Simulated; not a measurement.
# Gd2Mg4, PBE +U: a self-consistent calculation at fixed positions

Program: an electronic-structure code (development build), plane waves with its own PAW datasets. The cell is strained, with displaced atoms. It was generated, and needn't be a real material.

## Input

Lengths are in Å, energies in eV and positions fractional. Keys for the starting density, mixing and convergence are left out.

```yaml
crystal:
  lattice:
    - [-0.247381, 3.958284, 4.193269]
    - [4.093176, -0.311883, 4.257771]
    - [4.016484, 3.946093, -0.23519]
  atoms:
    - { symbol: Gd, position: [0.982051, 0.031462, 0.006013] }
    - { symbol: Gd, position: [0.219748, 0.256834, 0.266687] }
    - { symbol: Mg, position: [0.598038, 0.606914, 0.633348] }
    - { symbol: Mg, position: [0.114463, 0.642176, 0.630761] }
    - { symbol: Mg, position: [0.59762, 0.627253, 0.125459] }
    - { symbol: Mg, position: [0.62803, 0.128231, 0.62596] }
kpoints:
  mp_grid: { grid: [4, 4, 4], shift: [0.0, 0.5, 0.5] }
magnetization:
  spin_polarized: true
scf:
  occupations: { method: methfessel_paxton, width: 0.0253 }
hamiltonian:
  pseudopotentials: { kind: paw }
  xc: pbe
  hubbard:
    projectors: all-electron-ortho-atomic
    sites: [{ species: Gd, l: f, u_eff: 3.32 }]
basis:
  ecutwfc: 420
```

## Result

- Free energy: -26359.5866 eV per cell, -4393.2644 eV per atom (its zero depends on the PAW datasets)
- Energy extrapolated to zero smearing: -26359.5865 eV per cell
- Valence electrons: 76
- k-points at the start of the run: 32
- Spin: collinear
- Total spin moment of the cell: about 15.7 μB

Electrons near each atom are the smooth valence density's integral over a sphere (radii in Å: Gd 1.40, Mg 1.40). The spheres may overlap, only waves up to 11 Å⁻¹ are summed, and the values aren't ionic charges. The spin moments are the program's own, from other spheres that don't overlap.

| Atom | Electrons | Spin moment, μB |
|---|---|---|
| Gd 1 | 15.67 | 7.36 |
| Gd 2 | 15.66 | 7.37 |
| Mg 3 | 9.03 | -0.01 |
| Mg 4 | 9.01 | 0.00 |
| Mg 5 | 9.01 | 0.01 |
| Mg 6 | 9.02 | 0.02 |

Long-wave Fourier components of the smooth valence density, as its integral over the cell times exp(-iG·r), in electrons:

| h k l | d, Å | Re | Im |
|---|---|---|---|
| 0 1 0 | 5.033 | 1.26 | -5.12 |
| 1 0 0 | 4.929 | 3.33 | -1.95 |
| 0 0 1 | 4.895 | 1.15 | -1.99 |
| 1 1 1 | 4.549 | -0.07 | 1.28 |
| 1 1 0 | 4.332 | 4.38 | -2.67 |
| 0 1 1 | 4.166 | -0.55 | -1.03 |
| 1 0 1 | 4.091 | -0.86 | -0.19 |
| 0 1 -1 | 3.089 | 20.8 | -0.17 |
| 1 0 -1 | 3.071 | 20.4 | 4.13 |
| 1 -1 0 | 3.043 | 20.0 | 6.06 |
| 1 2 1 | 2.938 | 19.9 | -5.40 |
| 2 1 1 | 2.871 | 19.7 | 1.34 |
| 1 1 2 | 2.808 | 19.4 | -5.55 |
| 1 1 -1 | 2.656 | 20.2 | -20.0 |

This state isn't known to be the ground state.
